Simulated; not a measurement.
# Cs2Au2Te2, PBE: a self-consistent calculation at fixed positions

Program: an electronic-structure code (development build), plane waves with its own PAW datasets. The cell matches entry 1510107 of the Crystallography Open Database, at 1.016 times its volume per atom.

## Input

Lengths are in Å, energies in eV and positions fractional. Keys for the starting density, mixing and convergence are left out.

```yaml
crystal:
  lattice:
    - [6.243573, 0.0, 0.0]
    - [0.0, 5.354937, 0.0]
    - [0.0, 0.0, 7.209613]
  atoms:
    - { symbol: Cs, position: [0.25, 0.5, 0.7107] }
    - { symbol: Cs, position: [0.75, 0.5, 0.2893] }
    - { symbol: Au, position: [0.0, 0.0, 0.0] }
    - { symbol: Au, position: [0.5, 0.0, 0.0] }
    - { symbol: Te, position: [0.25, 0.0, 0.2907] }
    - { symbol: Te, position: [0.75, 0.0, 0.7093] }
kpoints:
  mp_grid: { grid: [3, 4, 3], shift: [0.0, 0.0, 0.0] }
magnetization:
  spin_polarized: false
scf:
  occupations: { method: fermi_dirac, width: 0.0224 }
  lower_state_search: "off"
hamiltonian:
  pseudopotentials: { kind: paw }
  xc: pbe
basis:
  ecutwfc: 420
```

## Result

- Free energy: -51604.3997 eV per cell, -8600.7333 eV per atom (its zero depends on the PAW datasets)
- Energy extrapolated to zero smearing: -51604.3997 eV per cell
- Valence electrons: 88
- k-points at the start of the run: 12
- Spin: not polarised

Electrons near each atom are the smooth valence density's integral over a sphere (radii in Å: Cs 1.40, Au 1.40, Te 1.40). The spheres may overlap, only waves up to 11 Å⁻¹ are summed, and the values aren't ionic charges.

| Atom | Electrons |
|---|---|
| Cs 1 | 6.68 |
| Cs 2 | 6.68 |
| Au 3 | 17.87 |
| Au 4 | 17.87 |
| Te 5 | 14.19 |
| Te 6 | 14.19 |

Long-wave Fourier components of the smooth valence density, as its integral over the cell times exp(-iG·r), in electrons:

| h k l | d, Å | Re | Im |
|---|---|---|---|
| 0 0 1 | 7.210 | 24.0 | 0.00 |
| 0 1 0 | 5.355 | 46.8 | 0.00 |
| 1 0 1 | 4.720 | -13.9 | 0.00 |
| 1 0 -1 | 4.720 | 13.9 | 0.00 |
| 0 1 1 | 4.299 | 26.1 | 0.00 |
| 0 1 -1 | 4.299 | 26.1 | 0.00 |
| 0 0 2 | 3.605 | 0.67 | 0.00 |
| 1 1 1 | 3.541 | -28.3 | 0.00 |
| 1 1 -1 | 3.541 | 28.3 | 0.00 |
| 1 -1 1 | 3.541 | -28.3 | 0.00 |
| 1 -1 -1 | 3.541 | 28.3 | 0.00 |
| 1 0 2 | 3.122 | 6.60 | 0.00 |
| 1 0 -2 | 3.122 | -6.60 | 0.00 |
| 2 0 0 | 3.122 | -1.71 | 0.00 |

This state isn't known to be the ground state.
